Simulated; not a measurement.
# F6VHf, PBE: a self-consistent calculation at fixed positions

Program: an electronic-structure code (development build), plane waves with its own PAW datasets. The cell matches entry 1532184 of the Crystallography Open Database, at 0.974 times its volume per atom.

## Input

Lengths are in Å, energies in eV and positions fractional. Keys for the starting density, mixing and convergence are left out.

```yaml
crystal:
  lattice:
    - [0.0, 3.985766, 3.985766]
    - [3.985766, 0.0, 3.985766]
    - [3.985766, 3.985766, 0.0]
  atoms:
    - { symbol: F, position: [0.24491, 0.24491, 0.75509] }
    - { symbol: F, position: [0.75509, 0.75509, 0.24491] }
    - { symbol: F, position: [0.75509, 0.24491, 0.24491] }
    - { symbol: F, position: [0.24491, 0.75509, 0.75509] }
    - { symbol: F, position: [0.24491, 0.75509, 0.24491] }
    - { symbol: F, position: [0.75509, 0.24491, 0.75509] }
    - { symbol: V, position: [0.5, 0.5, 0.5] }
    - { symbol: Hf, position: [0.0, 0.0, 0.0] }
kpoints:
  mp_grid: { grid: [4, 4, 4], shift: [0.0, 0.0, 0.0] }
magnetization:
  spin_polarized: false
scf:
  occupations: { method: gaussian, width: 0.0313 }
  lower_state_search: "off"
hamiltonian:
  pseudopotentials: { kind: paw }
  xc: pbe
basis:
  ecutwfc: 420
```

## Result

- Free energy: -23491.5740 eV per cell, -2936.4467 eV per atom (its zero depends on the PAW datasets)
- Energy extrapolated to zero smearing: -23491.5690 eV per cell
- Valence electrons: 81
- k-points at the start of the run: 8
- Spin: not polarised

Electrons near each atom are the smooth valence density's integral over a sphere (radii in Å: F 0.96, V 1.40, Hf 1.40). The spheres may overlap, only waves up to 11 Å⁻¹ are summed, and the values aren't ionic charges.

| Atom | Electrons |
|---|---|
| F 1 | 6.79 |
| F 2 | 6.79 |
| F 3 | 6.79 |
| F 4 | 6.79 |
| F 5 | 6.79 |
| F 6 | 6.79 |
| V 7 | 12.41 |
| Hf 8 | 24.95 |

Long-wave Fourier components of the smooth valence density, as its integral over the cell times exp(-iG·r), in electrons:

| h k l | d, Å | Re | Im |
|---|---|---|---|
| 0 1 0 | 4.602 | 12.0 | 0.00 |
| 1 0 0 | 4.602 | 12.0 | 0.00 |
| 0 0 1 | 4.602 | 12.0 | 0.00 |
| 1 1 1 | 4.602 | 12.0 | 0.00 |
| 1 1 0 | 3.986 | 42.1 | 0.00 |
| 0 1 1 | 3.986 | 42.1 | 0.00 |
| 1 0 1 | 3.986 | 42.1 | 0.00 |
| 1 -1 0 | 2.818 | 14.1 | 0.00 |
| 0 1 -1 | 2.818 | 14.1 | 0.00 |
| 1 0 -1 | 2.818 | 14.1 | 0.00 |
| 1 2 1 | 2.818 | 14.1 | 0.00 |
| 2 1 1 | 2.818 | 14.1 | 0.00 |
| 1 1 2 | 2.818 | 14.1 | 0.00 |
| 0 2 1 | 2.404 | 7.42 | 0.00 |

This state isn't known to be the ground state.
